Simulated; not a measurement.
# Hg2As2S6, a composed functional: a self-consistent calculation at fixed positions

Program: an electronic-structure code (development build), plane waves with its own PAW datasets. The cell is a known structure type with other elements put in, at an estimated volume. It was generated, and needn't be a real material.

## Input

Lengths are in Å, energies in eV and positions fractional. Keys for the starting density, mixing and convergence are left out.

```yaml
crystal:
  lattice:
    - [3.207947, 5.556326, 0.0]
    - [-3.207947, 5.556326, 0.0]
    - [-3.207947, 1.852105, 6.696972]
  atoms:
    - { symbol: Hg, position: [0.3291, 0.3418, 0.9873] }
    - { symbol: Hg, position: [0.67128, 0.65744, 0.01394] }
    - { symbol: As, position: [0.0567, 0.8866, 0.17] }
    - { symbol: As, position: [0.9424, 0.1152, 0.8271] }
    - { symbol: S, position: [0.7651, 0.1362, 0.2603] }
    - { symbol: S, position: [0.0987, 0.5048, 0.2603] }
    - { symbol: S, position: [0.3965, 0.8384, 0.2603] }
    - { symbol: S, position: [0.2303, 0.8648, 0.7413] }
    - { symbol: S, position: [0.9049, 0.489, 0.7413] }
    - { symbol: S, position: [0.6061, 0.1636, 0.7413] }
kpoints:
  mp_grid: { grid: [4, 4, 3], shift: [0.0, 0.0, 0.0] }
magnetization:
  spin_polarized: false
scf:
  occupations: { method: fermi_dirac }
  lower_state_search: "off"
hamiltonian:
  pseudopotentials: { kind: paw }
  xc: { exchange: b88, correlation: pbe }
basis:
  ecutwfc: 420
```

## Result

- Free energy: -42876.5222 eV per cell, -4287.6522 eV per atom (its zero depends on the PAW datasets)
- Energy extrapolated to zero smearing: -42876.5207 eV per cell
- Valence electrons: 106
- k-points at the start of the run: 26
- Spin: not polarised

Electrons near each atom are the smooth valence density's integral over a sphere (radii in Å: Hg 1.40, As 1.40, S 1.32). The spheres may overlap, only waves up to 11 Å⁻¹ are summed, and the values aren't ionic charges.

| Atom | Electrons |
|---|---|
| Hg 1 | 18.44 |
| Hg 2 | 18.44 |
| As 3 | 14.84 |
| As 4 | 14.96 |
| S 5 | 5.35 |
| S 6 | 5.35 |
| S 7 | 5.35 |
| S 8 | 5.38 |
| S 9 | 5.38 |
| S 10 | 5.38 |

Long-wave Fourier components of the smooth valence density, as its integral over the cell times exp(-iG·r), in electrons:

| h k l | d, Å | Re | Im |
|---|---|---|---|
| 0 0 1 | 6.697 | 46.7 | -0.01 |
| 1 1 0 | 5.355 | 9.16 | -0.08 |
| 0 1 1 | 5.355 | 9.17 | 0.10 |
| 1 0 0 | 5.355 | 9.16 | 0.08 |
| 0 1 0 | 4.862 | 2.40 | -0.37 |
| 1 0 -1 | 4.862 | 2.39 | -0.39 |
| 1 1 1 | 4.862 | 2.39 | 0.39 |
| 1 1 -1 | 3.726 | -9.96 | -0.29 |
| 0 1 2 | 3.726 | -9.95 | 0.29 |
| 1 0 1 | 3.726 | -9.96 | 0.29 |
| 0 0 2 | 3.349 | -3.06 | -0.24 |
| 0 1 -1 | 3.256 | -21.9 | -0.03 |
| 1 0 -2 | 3.256 | -21.9 | -0.03 |
| 1 1 2 | 3.256 | -21.9 | 0.03 |

This state isn't known to be the ground state.
